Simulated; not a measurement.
# Y2Mn2O5N, PBE: a self-consistent calculation at fixed positions

Program: an electronic-structure code (development build), plane waves with its own PAW datasets. The cell is a crystal's, with a point defect. It was generated, and needn't be a real material.

## Input

Lengths are in Å, energies in eV and positions fractional. Keys for the starting density, mixing and convergence are left out.

```yaml
crystal:
  lattice:
    - [1.916775, 3.165705, 0.043531]
    - [-3.754414, -0.045695, -0.013916]
    - [0.043524, 0.13208, 11.669374]
  atoms:
    - { symbol: "Y", position: [0.040077, 0.962146, 0.00758] }
    - { symbol: "Y", position: [0.965731, 0.990392, 0.505704] }
    - { symbol: Mn, position: [0.611744, 0.252586, 0.235594] }
    - { symbol: Mn, position: [0.239791, 0.651576, 0.761391] }
    - { symbol: O, position: [0.9475, 0.969212, 0.252103] }
    - { symbol: O, position: [0.987546, 0.015884, 0.732927] }
    - { symbol: O, position: [0.622082, 0.32199, 0.085445] }
    - { symbol: "N", position: [0.291141, 0.614276, 0.603571] }
    - { symbol: O, position: [0.708047, 0.327561, 0.405235] }
    - { symbol: O, position: [0.322441, 0.708027, 0.910496] }
kpoints:
  mp_grid: { grid: [6, 6, 2], shift: [0.0, 0.5, 0.0] }
magnetization:
  spin_polarized: false
scf:
  occupations: { method: gaussian, width: 0.0272 }
  lower_state_search: "off"
hamiltonian:
  pseudopotentials: { kind: paw }
  xc: pbe
basis:
  ecutwfc: 420
```

## Result

- Free energy: -18719.7285 eV per cell, -1871.9729 eV per atom (its zero depends on the PAW datasets)
- Energy extrapolated to zero smearing: -18719.7252 eV per cell
- Valence electrons: 87
- k-points at the start of the run: 36
- Spin: not polarised

Electrons near each atom are the smooth valence density's integral over a sphere (radii in Å: Y 1.40, Mn 1.40, O 0.95, N 1.02). The spheres may overlap, only waves up to 11 Å⁻¹ are summed, and the values aren't ionic charges.

| Atom | Electrons |
|---|---|
| Y 1 | 9.12 |
| Y 2 | 8.86 |
| Mn 3 | 14.94 |
| Mn 4 | 15.18 |
| O 5 | 5.52 |
| O 6 | 5.51 |
| O 7 | 5.83 |
| N 8 | 4.79 |
| O 9 | 5.62 |
| O 10 | 5.78 |

Long-wave Fourier components of the smooth valence density, as its integral over the cell times exp(-iG·r), in electrons:

| h k l | d, Å | Re | Im |
|---|---|---|---|
| 0 0 1 | 11.667 | 2.84 | -0.35 |
| 0 0 2 | 5.833 | -11.8 | -2.06 |
| 0 0 3 | 3.889 | -1.98 | -1.42 |
| 1 -1 0 | 3.258 | -6.16 | -4.39 |
| 0 1 0 | 3.188 | 5.71 | -1.35 |
| 1 -1 1 | 3.152 | -24.2 | -7.66 |
| 1 0 0 | 3.142 | 4.73 | -1.95 |
| 1 -1 -1 | 3.123 | 19.1 | -2.47 |
| 0 1 1 | 3.080 | -25.6 | -3.53 |
| 0 1 -1 | 3.071 | 25.7 | 8.24 |
| 1 0 1 | 3.051 | 22.3 | 5.09 |
| 1 0 -1 | 3.016 | -30.2 | -13.7 |
| 0 0 4 | 2.917 | 26.3 | 1.70 |
| 1 -1 2 | 2.866 | 9.03 | -6.58 |

This state isn't known to be the ground state.
